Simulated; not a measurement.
# Cu2Ag2Se2, r2SCAN50: a self-consistent calculation at fixed positions

Program: an electronic-structure code (development build), plane waves with its own PAW datasets. The cell is strained, with displaced atoms. It was generated, and needn't be a real material. It carries a charge of -2 e.

## Input

Lengths are in Å, energies in eV and positions fractional. Keys for the starting density, mixing and convergence are left out.

```yaml
crystal:
  lattice:
    - [3.97078, 0.056622, -0.053744]
    - [0.05614, 3.98164, -0.022684]
    - [-0.082613, -0.035169, 6.213983]
  atoms:
    - { symbol: Cu, position: [0.2523, 0.744808, 0.10284], spin: 1.0 }
    - { symbol: Cu, position: [0.741419, 0.229402, 0.895346], spin: 1.0 }
    - { symbol: Ag, position: [0.271536, 0.251849, 0.43839] }
    - { symbol: Ag, position: [0.765471, 0.727522, 0.558287] }
    - { symbol: Se, position: [0.259796, 0.244633, 0.875163] }
    - { symbol: Se, position: [0.777129, 0.755175, 0.127169] }
kpoints:
  mp_grid: { grid: [3, 3, 2], shift: [0, 0, 0] }
magnetization:
  spin_polarized: true
scf:
  occupations: { method: gaussian, width: 0.0576 }
hamiltonian:
  pseudopotentials: { kind: paw }
  xc: r2scan50
total_charge: -2
basis:
  ecutwfc: 500
```

## Result

The hybrid ran on the mesh above. Its free energy and density were then corrected to a 5×5×3 mesh, by adding the change that an r2SCAN run showed between the two meshes.

- Free energy: -39377.7315 eV per cell, -6562.9552 eV per atom (its zero depends on the PAW datasets)
- Valence electrons: 110
- k-points at the start of the run: 10
- Spin: collinear
- Total spin moment of the cell: about 0.4 μB

Electrons near each atom are the smooth valence density's integral over a sphere (radii in Å: Cu 1.40, Ag 1.40, Se 1.40). The spheres may overlap, only waves up to 11 Å⁻¹ are summed, and the values aren't ionic charges. The spin moments are the program's own, from other spheres that don't overlap.

| Atom | Electrons | Spin moment, μB |
|---|---|---|
| Cu 1 | 20.01 | 0.03 |
| Cu 2 | 19.98 | 0.03 |
| Ag 3 | 18.22 | 0.04 |
| Ag 4 | 18.22 | 0.04 |
| Se 5 | 16.39 | 0.02 |
| Se 6 | 16.41 | 0.02 |

Long-wave Fourier components of the smooth valence density, as the integral over the cell of the density times exp(-iG·r), in electrons:

| h k l | d, Å | Re | Im |
|---|---|---|---|
| 0 0 1 | 6.212 | 16.7 | -0.32 |
| 0 1 0 | 3.980 | 0.11 | -0.02 |
| 1 0 0 | 3.969 | -0.34 | -0.11 |
| 1 0 -1 | 3.385 | 12.6 | 0.65 |
| 0 1 -1 | 3.368 | -21.6 | -0.78 |
| 0 1 1 | 3.335 | 28.9 | 0.98 |
| 1 0 1 | 3.305 | -11.4 | -1.67 |
| 0 0 2 | 3.106 | 26.5 | 0.49 |
| 1 1 0 | 2.851 | -16.9 | 6.60 |
| 1 -1 0 | 2.772 | 15.9 | -5.00 |
| 1 1 -1 | 2.618 | 28.1 | 2.62 |
| 1 1 1 | 2.565 | 29.0 | 2.82 |
| 1 -1 -1 | 2.542 | -27.9 | 3.87 |
| 1 -1 1 | 2.521 | -28.0 | 2.91 |

This state isn't known to be the ground state. The atoms' spin moments are those before the correction to the finer mesh.
